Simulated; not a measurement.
# K2Sb2Mn2, a composed functional +U: a self-consistent calculation at fixed positions

Program: an electronic-structure code (development build), plane waves with its own PAW datasets. The cell is a slab in vacuum. It was generated, and needn't be a real material.

## Input

Lengths are in Å, energies in eV and positions fractional. Keys for the starting density, mixing and convergence are left out.

```yaml
crystal:
  lattice:
    - [9.175251, 0.0, 0.0]
    - [-0.094836, 4.439031, 0.0]
    - [0.0, 0.0, 14.851182]
  atoms:
    - { symbol: K, position: [0.484074, 0.500501, 0.152267] }
    - { symbol: K, position: [0.847423, 0.994935, 0.201451] }
    - { symbol: Sb, position: [0.83403, 0.512114, 0.029515] }
    - { symbol: Sb, position: [0.253584, 0.005851, 0.055185] }
    - { symbol: Mn, position: [0.240529, 0.983998, 0.244495], spin: 4.5 }
    - { symbol: Mn, position: [0.104276, 0.494988, 0.108548], spin: -4.5 }
kpoints:
  mp_grid: { grid: [2, 4, 1], shift: [0.5, 0.0, 0.0] }
magnetization:
  spin_polarized: true
scf:
  occupations: { method: methfessel_paxton, width: 0.0941 }
hamiltonian:
  pseudopotentials: { kind: paw }
  xc: { exchange: r2scan, correlation: pbe }
  hubbard: { projectors: atomic, sites: [{ species: Mn, l: d, u_eff: 4.83 }] }
basis:
  ecutwfc: 500
```

## Result

- Free energy: -23885.0325 eV per cell, -3980.8388 eV per atom (its zero depends on the PAW datasets)
- Energy extrapolated to zero smearing: -23885.0337 eV per cell
- Valence electrons: 78
- k-points at the start of the run: 4
- Spin: collinear
- Total spin moment of the cell: about 2.0 μB

Electrons near each atom are the smooth valence density's integral over a sphere (radii in Å: K 1.40, Sb 1.40, Mn 1.40). The spheres may overlap, only waves up to 11 Å⁻¹ are summed, and the values aren't ionic charges. The spin moments are the program's own, from other spheres that don't overlap.

| Atom | Electrons | Spin moment, μB |
|---|---|---|
| K 1 | 7.86 | 0.02 |
| K 2 | 7.86 | 0.01 |
| Sb 3 | 12.98 | 0.29 |
| Sb 4 | 13.17 | 0.17 |
| Mn 5 | 13.61 | 4.92 |
| Mn 6 | 13.85 | -4.60 |

Long-wave Fourier components of the smooth valence density, as its integral over the cell times exp(-iG·r), in electrons:

| h k l | d, Å | Re | Im |
|---|---|---|---|
| 0 0 1 | 14.851 | 47.9 | -46.8 |
| 1 0 0 | 9.173 | 15.6 | -19.0 |
| 1 0 1 | 7.804 | -4.38 | -13.6 |
| 1 0 -1 | 7.804 | 28.3 | 0.22 |
| 0 0 2 | 7.426 | 3.28 | -40.3 |
| 1 0 2 | 5.772 | -4.04 | -0.64 |
| 1 0 -2 | 5.772 | 16.2 | 15.4 |
| 0 0 3 | 4.950 | -3.21 | -13.4 |
| 2 0 0 | 4.587 | -22.4 | 4.92 |
| 0 1 0 | 4.439 | -0.17 | 1.52 |
| 2 0 1 | 4.382 | -11.1 | 15.7 |
| 2 0 -1 | 4.382 | -11.4 | -8.39 |
| 1 0 3 | 4.356 | 0.90 | -3.02 |
| 1 0 -3 | 4.356 | 6.05 | 10.2 |

This state isn't known to be the ground state.
